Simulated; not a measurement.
# Ho2Au2Ge2, r2SCAN: a self-consistent calculation at fixed positions

Program: an electronic-structure code (development build), plane waves with its own PAW datasets. The cell matches entry 1510163 of the Crystallography Open Database, at 1.000 times its volume per atom.

## Input

Lengths are in Å, energies in eV and positions fractional. Keys for the starting density, mixing and convergence are left out.

```yaml
crystal:
  lattice:
    - [4.4002919, 0.0, 0.0]
    - [-2.20014595, 3.81076676, 0.0]
    - [0.0, 0.0, 7.2314363]
  atoms:
    - { symbol: Ho, position: [0.0, 0.0, 0.9628] }
    - { symbol: Ho, position: [0.0, 0.0, 0.4628] }
    - { symbol: Au, position: [0.3333, 0.6667, 0.25] }
    - { symbol: Au, position: [0.6666, 0.3333, 0.75] }
    - { symbol: Ge, position: [0.3333, 0.6667, 0.6705] }
    - { symbol: Ge, position: [0.6666, 0.3333, 0.1705] }
kpoints:
  mp_grid: { grid: [5, 5, 3], shift: [0.0, 0.0, 0.0] }
magnetization:
  spin_polarized: false
scf:
  occupations: { method: gaussian, width: 0.0366 }
  lower_state_search: standard
hamiltonian:
  pseudopotentials: { kind: paw }
  xc: r2scan
basis:
  ecutwfc: 500
```

## Result

- Free energy: -57593.2999 eV per cell, -9598.8833 eV per atom (its zero depends on the PAW datasets)
- Energy extrapolated to zero smearing: -57593.2691 eV per cell
- Valence electrons: 108
- k-points at the start of the run: 24
- Spin: not polarised

Electrons near each atom are the smooth valence density's integral over a sphere (radii in Å: Ho 1.40, Au 1.40, Ge 1.40). The spheres may overlap, only waves up to 11 Å⁻¹ are summed, and the values aren't ionic charges.

| Atom | Electrons |
|---|---|
| Ho 1 | 18.94 |
| Ho 2 | 18.94 |
| Au 3 | 18.10 |
| Au 4 | 18.10 |
| Ge 5 | 13.15 |
| Ge 6 | 13.15 |

Long-wave Fourier components of the smooth valence density, as its integral over the cell times exp(-iG·r), in electrons:

| h k l | d, Å | Re | Im |
|---|---|---|---|
| 0 1 0 | 3.811 | 6.21 | 0.00 |
| 1 0 0 | 3.811 | 6.19 | -0.01 |
| 1 -1 0 | 3.811 | 6.19 | -0.01 |
| 0 0 2 | 3.616 | -11.5 | -4.31 |
| 0 1 1 | 3.371 | 6.62 | -8.62 |
| 0 1 -1 | 3.371 | -6.62 | -8.62 |
| 1 0 1 | 3.371 | -6.63 | 8.62 |
| 1 0 -1 | 3.371 | 6.62 | 8.62 |
| 1 -1 1 | 3.371 | 6.63 | -8.62 |
| 1 -1 -1 | 3.371 | -6.62 | -8.62 |
| 0 1 2 | 2.623 | 36.9 | 18.6 |
| 0 1 -2 | 2.623 | 36.9 | -18.6 |
| 1 0 2 | 2.623 | 36.9 | 18.6 |
| 1 0 -2 | 2.623 | 36.9 | -18.6 |

This state isn't known to be the ground state.
